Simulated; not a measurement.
# Hg2O2Br2Cl, revPBE: a self-consistent calculation at fixed positions

Program: an electronic-structure code (development build), plane waves with its own PAW datasets. The cell is a crystal's, with a point defect. It was generated, and needn't be a real material.

## Input

Lengths are in Å, energies in eV and positions fractional. Keys for the starting density, mixing and convergence are left out.

```yaml
crystal:
  lattice:
    - [4.081317, -0.044068, 0.015568]
    - [-0.039301, 3.471822, 0.026149]
    - [0.033254, 0.062631, 8.046483]
  atoms:
    - { symbol: Hg, position: [0.969845, 0.512504, 0.138812] }
    - { symbol: Hg, position: [0.52557, 0.908791, 0.877022] }
    - { symbol: O, position: [0.012079, 0.948162, 0.988409] }
    - { symbol: O, position: [0.568275, 0.554404, 0.014652] }
    - { symbol: Br, position: [0.994807, 0.000606, 0.317453] }
    - { symbol: Br, position: [0.445003, 0.468325, 0.714895] }
    - { symbol: Cl, position: [0.995491, 0.843745, 0.726381] }
kpoints:
  mp_grid: { grid: [5, 5, 3], shift: [0.5, 0.0, 0.5] }
magnetization:
  spin_polarized: false
scf:
  occupations: { method: fermi_dirac }
  lower_state_search: "off"
hamiltonian:
  pseudopotentials: { kind: paw }
  xc: revpbe
basis:
  ecutwfc: 420
```

## Result

- Free energy: -35420.6379 eV per cell, -5060.0911 eV per atom (its zero depends on the PAW datasets)
- Energy extrapolated to zero smearing: -35420.5661 eV per cell
- Valence electrons: 73
- k-points at the start of the run: 38
- Spin: not polarised

Electrons near each atom are the smooth valence density's integral over a sphere (radii in Å: Hg 1.40, O 0.95, Br 1.40, Cl 1.28). The spheres may overlap, only waves up to 11 Å⁻¹ are summed, and the values aren't ionic charges.

| Atom | Electrons |
|---|---|
| Hg 1 | 19.52 |
| Hg 2 | 20.40 |
| O 3 | 5.77 |
| O 4 | 6.13 |
| Br 5 | 6.60 |
| Br 6 | 7.15 |
| Cl 7 | 6.64 |

Long-wave Fourier components of the smooth valence density, as its integral over the cell times exp(-iG·r), in electrons:

| h k l | d, Å | Re | Im |
|---|---|---|---|
| 0 0 1 | 8.046 | 31.8 | 5.25 |
| 1 0 0 | 4.080 | 5.53 | 5.82 |
| 0 0 2 | 4.023 | -3.30 | -0.04 |
| 1 0 1 | 3.651 | -0.21 | -17.2 |
| 1 0 -1 | 3.627 | -3.95 | 27.4 |
| 0 1 0 | 3.471 | 0.24 | 14.4 |
| 0 1 1 | 3.205 | -8.18 | 22.9 |
| 0 1 -1 | 3.169 | 5.06 | -6.18 |
| 1 0 2 | 2.877 | -4.36 | -18.4 |
| 1 0 -2 | 2.853 | -4.88 | 21.7 |
| 0 0 3 | 2.682 | -4.67 | -1.40 |
| 1 -1 0 | 2.673 | -4.97 | 0.56 |
| 0 1 2 | 2.648 | -3.43 | 24.3 |
| 1 1 0 | 2.615 | -8.66 | -3.87 |

This state isn't known to be the ground state.
